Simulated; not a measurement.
# Sc5Pd4Si5Sn, LDA: a self-consistent calculation at fixed positions

Program: an electronic-structure code (development build), plane waves with its own PAW datasets. The cell is a crystal's, with a point defect. It was generated, and needn't be a real material.

## Input

Lengths are in Å, energies in eV and positions fractional. Keys for the starting density, mixing and convergence are left out.

```yaml
crystal:
  lattice:
    - [-1.981584, 4.745065, 6.618548]
    - [3.985998, -0.008777, 0.013209]
    - [1.960706, 4.811705, -6.672763]
  atoms:
    - { symbol: Sc, position: [0.993156, 0.003512, 0.999091] }
    - { symbol: Sc, position: [0.276883, 0.262552, 0.734466] }
    - { symbol: Sc, position: [0.728429, 0.71679, 0.273344] }
    - { symbol: Sc, position: [0.667802, 0.493597, 0.666732] }
    - { symbol: Sc, position: [0.325401, 0.495676, 0.328871] }
    - { symbol: Pd, position: [0.424228, 0.151063, 0.102614] }
    - { symbol: Pd, position: [0.90669, 0.184527, 0.555458] }
    - { symbol: Pd, position: [0.569168, 0.820747, 0.912328] }
    - { symbol: Pd, position: [0.099961, 0.836475, 0.430018] }
    - { symbol: Si, position: [0.72356, 0.354357, 0.02498] }
    - { symbol: Sn, position: [0.978855, 0.374212, 0.271947] }
    - { symbol: Si, position: [0.275494, 0.643226, 0.982708] }
    - { symbol: Si, position: [0.011264, 0.633266, 0.728743] }
    - { symbol: Si, position: [0.405079, 0.905021, 0.591313] }
    - { symbol: Si, position: [0.59019, 0.10015, 0.411701] }
kpoints:
  mp_grid: { grid: [3, 5, 3], shift: [0.0, 0.0, 0.5] }
magnetization:
  spin_polarized: false
scf:
  occupations: { method: cold, width: 0.103 }
  lower_state_search: "off"
hamiltonian:
  pseudopotentials: { kind: paw }
  xc: lda
basis:
  ecutwfc: 420
```

## Result

- Free energy: -46759.7570 eV per cell, -3117.3171 eV per atom (its zero depends on the PAW datasets)
- Energy extrapolated to zero smearing: -46759.7556 eV per cell
- Valence electrons: 161
- k-points at the start of the run: 23
- Spin: not polarised

Electrons near each atom are the smooth valence density's integral over a sphere (radii in Å: Sc 1.40, Pd 1.40, Si 1.40, Sn 1.40). The spheres may overlap, only waves up to 11 Å⁻¹ are summed, and the values aren't ionic charges.

| Atom | Electrons |
|---|---|
| Sc 1 | 9.43 |
| Sc 2 | 9.66 |
| Sc 3 | 9.75 |
| Sc 4 | 9.61 |
| Sc 5 | 9.67 |
| Pd 6 | 17.57 |
| Pd 7 | 17.60 |
| Pd 8 | 17.55 |
| Pd 9 | 17.73 |
| Si 10 | 3.74 |
| Sn 11 | 13.00 |
| Si 12 | 3.64 |
| Si 13 | 3.53 |
| Si 14 | 3.67 |
| Si 15 | 3.68 |

Long-wave Fourier components of the smooth valence density, as its integral over the cell times exp(-iG·r), in electrons:

| h k l | d, Å | Re | Im |
|---|---|---|---|
| 0 0 1 | 7.803 | -6.70 | -12.2 |
| 1 0 0 | 7.720 | 4.13 | 0.44 |
| 1 0 -1 | 6.652 | -26.6 | 9.25 |
| 1 0 1 | 4.778 | -38.0 | -9.09 |
| 1 0 -2 | 4.040 | 0.82 | -3.22 |
| 2 0 -1 | 4.005 | 2.34 | 7.66 |
| 0 0 2 | 3.902 | 8.04 | 3.42 |
| 2 0 0 | 3.860 | 20.3 | 3.43 |
| 0 1 0 | 3.825 | 9.08 | -6.07 |
| 1 -1 -1 | 3.811 | 12.7 | -6.23 |
| 1 -1 0 | 3.684 | 8.83 | 3.67 |
| 0 1 1 | 3.673 | 12.6 | 7.21 |
| 2 0 -2 | 3.326 | -4.11 | -3.70 |
| 0 1 -1 | 3.237 | 9.23 | -0.60 |

This state isn't known to be the ground state.
